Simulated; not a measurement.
# K2Se4Nb2, r2SCAN: a self-consistent calculation at fixed positions

Program: an electronic-structure code (development build), plane waves with its own PAW datasets. The cell is strained, with displaced atoms. It was generated, and needn't be a real material.

## Input

Lengths are in Å, energies in eV and positions fractional. Keys for the starting density, mixing and convergence are left out.

```yaml
crystal:
  lattice:
    - [3.502249, 0.002282, -0.046423]
    - [-1.749148, 3.095797, 0.044932]
    - [-0.227312, 0.12281, 17.099809]
  atoms:
    - { symbol: K, position: [0.002774, 0.004695, 0.002146] }
    - { symbol: K, position: [0.91435, 0.982962, 0.504663] }
    - { symbol: Se, position: [0.37309, 0.685781, 0.144456] }
    - { symbol: Se, position: [0.627075, 0.316869, 0.651441] }
    - { symbol: Se, position: [0.358834, 0.721086, 0.352327] }
    - { symbol: Se, position: [0.661963, 0.369974, 0.837487] }
    - { symbol: Nb, position: [0.971946, 0.935484, 0.249756] }
    - { symbol: Nb, position: [0.05879, 0.011017, 0.758196] }
kpoints:
  mp_grid: { grid: [6, 6, 1], shift: [0.0, 0.5, 0.5] }
magnetization:
  spin_polarized: false
scf:
  occupations: { method: fermi_dirac }
  lower_state_search: "off"
hamiltonian:
  pseudopotentials: { kind: paw }
  xc: r2scan
basis:
  ecutwfc: 500
```

## Result

- Free energy: -34131.7115 eV per cell, -4266.4639 eV per atom (its zero depends on the PAW datasets)
- Energy extrapolated to zero smearing: -34131.7057 eV per cell
- Valence electrons: 108
- k-points at the start of the run: 18
- Spin: not polarised

Electrons near each atom are the smooth valence density's integral over a sphere (radii in Å: K 1.40, Se 1.40, Nb 1.40). The spheres may overlap, only waves up to 11 Å⁻¹ are summed, and the values aren't ionic charges.

| Atom | Electrons |
|---|---|
| K 1 | 7.89 |
| K 2 | 7.89 |
| Se 3 | 15.19 |
| Se 4 | 15.17 |
| Se 5 | 15.20 |
| Se 6 | 15.53 |
| Nb 7 | 11.20 |
| Nb 8 | 11.53 |

Long-wave Fourier components of the smooth valence density, as its integral over the cell times exp(-iG·r), in electrons:

| h k l | d, Å | Re | Im |
|---|---|---|---|
| 0 0 1 | 17.094 | 0.01 | 1.36 |
| 0 0 2 | 8.547 | -27.2 | -0.53 |
| 0 0 3 | 5.698 | -1.83 | -5.19 |
| 0 0 4 | 4.274 | -10.1 | -6.34 |
| 0 0 5 | 3.419 | 4.89 | 0.89 |
| 0 1 0 | 3.097 | 5.19 | 5.52 |
| 0 1 1 | 3.055 | 32.5 | -3.80 |
| 1 0 0 | 3.050 | -5.58 | 2.13 |
| 1 -1 0 | 3.046 | 4.65 | -3.72 |
| 0 1 -1 | 3.039 | -37.2 | 5.08 |
| 1 -1 -1 | 3.014 | -29.0 | -3.86 |
| 1 0 -1 | 3.011 | 25.6 | -2.41 |
| 1 0 1 | 2.994 | -21.7 | -2.02 |
| 1 -1 1 | 2.983 | 35.4 | 2.70 |

This state isn't known to be the ground state.
